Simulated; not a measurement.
# Ba2F6Ti2, r2SCAN: a self-consistent calculation at fixed positions

Program: an electronic-structure code (development build), plane waves with its own PAW datasets. The cell is a known structure type with other elements put in, then strained and with its atoms displaced. It was generated, and needn't be a real material.

## Input

Lengths are in Å, energies in eV and positions fractional. Keys for the starting density, mixing and convergence are left out.

```yaml
crystal:
  lattice:
    - [6.040864, 0.001602, -0.003492]
    - [-3.019045, 5.239534, 0.007349]
    - [-0.002985, 0.005532, 5.181636]
  atoms:
    - { symbol: Ba, position: [0.7022, 0.346528, 0.220164] }
    - { symbol: Ba, position: [0.324883, 0.651875, 0.708857] }
    - { symbol: F, position: [0.122455, 0.798144, 0.258893] }
    - { symbol: F, position: [0.318139, 0.158714, 0.727703] }
    - { symbol: F, position: [0.174105, 0.31959, 0.293827] }
    - { symbol: F, position: [0.819147, 0.150913, 0.746581] }
    - { symbol: F, position: [0.669549, 0.84281, 0.269826] }
    - { symbol: F, position: [0.874363, 0.708107, 0.72748] }
    - { symbol: Ti, position: [0.014133, 0.000236, 0.479303] }
    - { symbol: Ti, position: [0.980404, 0.997891, 0.992057] }
kpoints:
  mp_grid: { grid: [4, 4, 4], shift: [0.0, 0.5, 0.0] }
magnetization:
  spin_polarized: false
scf:
  occupations: { method: fermi_dirac }
  lower_state_search: "off"
hamiltonian:
  pseudopotentials: { kind: paw }
  xc: r2scan
basis:
  ecutwfc: 500
```

## Result

- Free energy: -21806.2520 eV per cell, -2180.6252 eV per atom (its zero depends on the PAW datasets)
- Energy extrapolated to zero smearing: -21806.0856 eV per cell
- Valence electrons: 86
- k-points at the start of the run: 32
- Spin: not polarised

Electrons near each atom are the smooth valence density's integral over a sphere (radii in Å: Ba 1.40, F 0.96, Ti 1.40). The spheres may overlap, only waves up to 11 Å⁻¹ are summed, and the values aren't ionic charges.

| Atom | Electrons |
|---|---|
| Ba 1 | 7.37 |
| Ba 2 | 7.35 |
| F 3 | 6.77 |
| F 4 | 6.75 |
| F 5 | 6.77 |
| F 6 | 6.74 |
| F 7 | 6.75 |
| F 8 | 6.79 |
| Ti 9 | 11.71 |
| Ti 10 | 11.26 |

Long-wave Fourier components of the smooth valence density, as its integral over the cell times exp(-iG·r), in electrons:

| h k l | d, Å | Re | Im |
|---|---|---|---|
| 0 1 0 | 5.240 | 20.6 | 1.32 |
| 1 0 0 | 5.235 | 23.9 | 0.74 |
| 1 -1 0 | 5.232 | 20.2 | 0.59 |
| 0 0 1 | 5.182 | -5.21 | -0.77 |
| 0 1 1 | 3.688 | 2.25 | 0.78 |
| 1 -1 -1 | 3.686 | -3.43 | -0.06 |
| 1 0 1 | 3.683 | -0.60 | 3.55 |
| 1 0 -1 | 3.683 | -0.46 | 6.03 |
| 0 1 -1 | 3.681 | -2.03 | -2.93 |
| 1 -1 1 | 3.678 | -0.15 | -0.71 |
| 1 1 0 | 3.025 | 10.5 | 5.63 |
| 1 -2 0 | 3.023 | 11.2 | 1.21 |
| 2 -1 0 | 3.020 | 10.3 | -6.30 |
| 0 2 0 | 2.620 | -5.94 | -0.42 |

This state isn't known to be the ground state.
